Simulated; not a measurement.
# YbNi3B2, HSE06: a self-consistent calculation at fixed positions

Program: an electronic-structure code (development build), plane waves with its own PAW datasets. The cell is a known structure type with other elements put in, at an estimated volume. It was generated, and needn't be a real material.

## Input

Lengths are in Å, energies in eV and positions fractional. Keys for the starting density, mixing and convergence are left out.

```yaml
crystal:
  lattice:
    - [4.966468, 0.0, 0.0]
    - [-2.483234, 4.301092, 0.0]
    - [0.0, 0.0, 2.991955]
  atoms:
    - { symbol: Yb, position: [0.0, 0.0, 0.0] }
    - { symbol: Ni, position: [0.5, 0.0, 0.5] }
    - { symbol: Ni, position: [0.5, 0.5, 0.5] }
    - { symbol: Ni, position: [0.0, 0.5, 0.5] }
    - { symbol: B, position: [0.3333, 0.6667, 0.0] }
    - { symbol: B, position: [0.6666, 0.3333, 0.0] }
kpoints:
  mp_grid: { grid: [3, 3, 4], shift: [0, 0, 0] }
magnetization:
  spin_polarized: false
scf:
  occupations: { method: fermi_dirac, width: 0.0134 }
hamiltonian:
  pseudopotentials: { kind: paw }
  xc: hse06
basis:
  ecutwfc: 420
```

## Result

The hybrid ran on the mesh above. Its free energy and density were then corrected to a 4×4×6 mesh, by adding the change that a PBE run showed between the two meshes.

- Free energy: -31620.5824 eV per cell, -5270.0971 eV per atom (its zero depends on the PAW datasets)
- Valence electrons: 84
- k-points at the start of the run: 12
- Spin: not polarised

Electrons near each atom are the smooth valence density's integral over a sphere (radii in Å: Yb 1.40, Ni 1.38, B 1.15). The spheres may overlap, only waves up to 11 Å⁻¹ are summed, and the values aren't ionic charges.

| Atom | Electrons |
|---|---|
| Yb 1 | 22.26 |
| Ni 2 | 18.44 |
| Ni 3 | 18.44 |
| Ni 4 | 18.44 |
| B 5 | 2.98 |
| B 6 | 2.98 |

Long-wave Fourier components of the smooth valence density, as its integral over the cell times exp(-iG·r), in electrons:

| h k l | d, Å | Re | Im |
|---|---|---|---|
| 0 1 0 | 4.301 | 1.90 | 0.00 |
| 1 0 0 | 4.301 | 1.90 | 0.00 |
| 1 -1 0 | 4.301 | 1.90 | 0.00 |
| 0 0 1 | 2.992 | -21.6 | 0.00 |
| 1 1 0 | 2.483 | 4.04 | 0.00 |
| 1 -2 0 | 2.483 | 4.04 | 0.00 |
| 2 -1 0 | 2.483 | 4.00 | 0.00 |
| 0 1 1 | 2.456 | 25.8 | 0.00 |
| 0 1 -1 | 2.456 | 25.8 | 0.00 |
| 1 0 1 | 2.456 | 25.8 | 0.00 |
| 1 0 -1 | 2.456 | 25.8 | 0.00 |
| 1 -1 1 | 2.456 | 25.8 | 0.00 |
| 1 -1 -1 | 2.456 | 25.8 | 0.00 |
| 0 2 0 | 2.151 | 45.6 | 0.00 |

This state isn't known to be the ground state.
